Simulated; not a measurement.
# In4O8Cd2, PBE: a self-consistent calculation at fixed positions

Program: an electronic-structure code (development build), plane waves with its own PAW datasets. The cell is strained, with displaced atoms. It was generated, and needn't be a real material.

## Input

Lengths are in Å, energies in eV and positions fractional. Keys for the starting density, mixing and convergence are left out.

```yaml
crystal:
  lattice:
    - [0.003431, 4.647443, 4.632552]
    - [4.638068, -0.007618, 4.643602]
    - [4.644198, 4.664622, -0.013748]
  atoms:
    - { symbol: In, position: [0.631597, 0.610368, 0.631983] }
    - { symbol: In, position: [0.169098, 0.579342, 0.645304] }
    - { symbol: In, position: [0.624267, 0.604494, 0.119918] }
    - { symbol: In, position: [0.64172, 0.103505, 0.655595] }
    - { symbol: O, position: [0.810267, 0.85996, 0.853443] }
    - { symbol: O, position: [0.853858, 0.370434, 0.420298] }
    - { symbol: O, position: [0.894289, 0.863752, 0.401563] }
    - { symbol: O, position: [0.447004, 0.840124, 0.327903] }
    - { symbol: O, position: [0.421537, 0.896628, 0.834] }
    - { symbol: O, position: [0.33463, 0.378225, 0.438693] }
    - { symbol: O, position: [0.841622, 0.37642, 0.866821] }
    - { symbol: O, position: [0.44074, 0.343103, 0.830551] }
    - { symbol: Cd, position: [0.008115, 0.964553, 0.027594] }
    - { symbol: Cd, position: [0.231765, 0.282952, 0.228901] }
kpoints:
  mp_grid: { grid: [4, 4, 4], shift: [0.5, 0.5, 0.0] }
magnetization:
  spin_polarized: false
scf:
  occupations: { method: fermi_dirac }
  lower_state_search: "off"
hamiltonian:
  pseudopotentials: { kind: paw }
  xc: pbe
basis:
  ecutwfc: 420
```

## Result

- Free energy: -43434.5804 eV per cell, -3102.4700 eV per atom (its zero depends on the PAW datasets)
- Energy extrapolated to zero smearing: -43434.5784 eV per cell
- Valence electrons: 140
- k-points at the start of the run: 32
- Spin: not polarised

Electrons near each atom are the smooth valence density's integral over a sphere (radii in Å: In 1.40, O 0.95, Cd 1.40). The spheres may overlap, only waves up to 11 Å⁻¹ are summed, and the values aren't ionic charges.

| Atom | Electrons |
|---|---|
| In 1 | 11.64 |
| In 2 | 11.64 |
| In 3 | 11.56 |
| In 4 | 12.51 |
| O 5 | 5.82 |
| O 6 | 5.67 |
| O 7 | 5.61 |
| O 8 | 5.58 |
| O 9 | 5.67 |
| O 10 | 5.67 |
| O 11 | 5.62 |
| O 12 | 5.76 |
| Cd 13 | 18.76 |
| Cd 14 | 18.75 |

Long-wave Fourier components of the smooth valence density, as its integral over the cell times exp(-iG·r), in electrons:

| h k l | d, Å | Re | Im |
|---|---|---|---|
| 0 0 1 | 5.381 | 2.80 | 2.78 |
| 0 1 0 | 5.372 | -4.13 | -1.11 |
| 1 1 1 | 5.360 | -1.94 | -0.62 |
| 1 0 0 | 5.355 | -2.19 | 2.61 |
| 1 0 1 | 4.660 | -5.97 | -8.79 |
| 1 1 0 | 4.645 | -2.76 | 4.28 |
| 0 1 1 | 4.639 | 7.68 | 2.57 |
| 0 1 -1 | 3.299 | 25.5 | 2.85 |
| 1 1 2 | 3.291 | 29.2 | -5.00 |
| 1 -1 0 | 3.284 | 28.4 | 6.06 |
| 1 0 -1 | 3.283 | 28.1 | 8.73 |
| 1 2 1 | 3.282 | 28.6 | -2.23 |
| 2 1 1 | 3.281 | 29.8 | -1.29 |
| 1 0 2 | 2.814 | 17.8 | 15.9 |

This state isn't known to be the ground state.
